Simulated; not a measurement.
# CaCrO2, PBE with spin-orbit coupling: a self-consistent calculation at fixed positions

Program: an electronic-structure code (development build), plane waves with its own PAW datasets. The cell is a known structure type with other elements put in, at an estimated volume. It was generated, and needn't be a real material.

## Input

Lengths are in Å, energies in eV and positions fractional. Keys for the starting density, mixing and convergence are left out.

```yaml
crystal:
  lattice:
    - [3.836684, 0.0, 0.0]
    - [0.0, 3.836684, 0.0]
    - [0.0, 0.0, 3.161301]
  atoms:
    - { symbol: Ca, position: [0.5, 0.5, 0.5] }
    - { symbol: Cr, position: [0.0, 0.0, 0.0], spin: 3, spin_axis: [0.4678, -0.29169, 0.83432] }
    - { symbol: O, position: [0.0, 0.5, 0.0] }
    - { symbol: O, position: [0.5, 0.0, 0.0] }
kpoints:
  mp_grid: { grid: [5, 5, 6], shift: [0.0, 0.0, 0.5] }
magnetization:
  noncollinear: true
  spin_orbit: true
scf:
  occupations: { method: fermi_dirac }
hamiltonian:
  pseudopotentials: { kind: paw_fr }
  xc: pbe
basis:
  ecutwfc: 420
```

## Result

- Free energy: -6333.2401 eV per cell, -1583.3100 eV per atom (its zero depends on the PAW datasets)
- Energy extrapolated to zero smearing: -6333.1970 eV per cell
- Valence electrons: 36
- k-points at the start of the run: 75
- Spin: spinor wavefunctions
- Total spin moment of the cell: about (0.2, -0.1, 2.6) μB

Electrons near each atom are the smooth valence density's integral over a sphere (radii in Å: Ca 1.40, Cr 1.40, O 0.95). The spheres may overlap, only waves up to 11 Å⁻¹ are summed, and the values aren't ionic charges. The spin moments are the program's own, under a smooth weight round each atom that overlaps its neighbours', so an atom can show some of a neighbour's spin and they needn't add up to the total.

| Atom | Electrons | Spin moment (x, y, z), μB |
|---|---|---|
| Ca 1 | 8.64 | 0.00, 0.00, 0.03 |
| Cr 2 | 14.17 | 0.17, -0.11, 2.15 |
| O 3 | 5.76 | 0.03, -0.02, 0.31 |
| O 4 | 5.76 | 0.03, -0.02, 0.31 |

Long-wave Fourier components of the smooth valence density, as its integral over the cell times exp(-iG·r), in electrons:

| h k l | d, Å | Re | Im |
|---|---|---|---|
| 0 1 0 | 3.837 | 3.97 | 0.00 |
| 1 0 0 | 3.837 | 3.97 | 0.00 |
| 0 0 1 | 3.161 | 12.9 | 0.00 |
| 1 1 0 | 2.713 | 5.52 | 0.00 |
| 1 -1 0 | 2.713 | 5.52 | 0.00 |
| 0 1 1 | 2.440 | 12.6 | 0.00 |
| 0 1 -1 | 2.440 | 12.6 | 0.00 |
| 1 0 1 | 2.440 | 12.6 | 0.00 |
| 1 0 -1 | 2.440 | 12.6 | 0.00 |
| 1 1 1 | 2.059 | -3.24 | 0.00 |
| 1 1 -1 | 2.059 | -3.24 | 0.00 |
| 1 -1 1 | 2.059 | -3.24 | 0.00 |
| 1 -1 -1 | 2.059 | -3.24 | 0.00 |
| 0 2 0 | 1.918 | 15.5 | 0.00 |

This state isn't known to be the ground state.
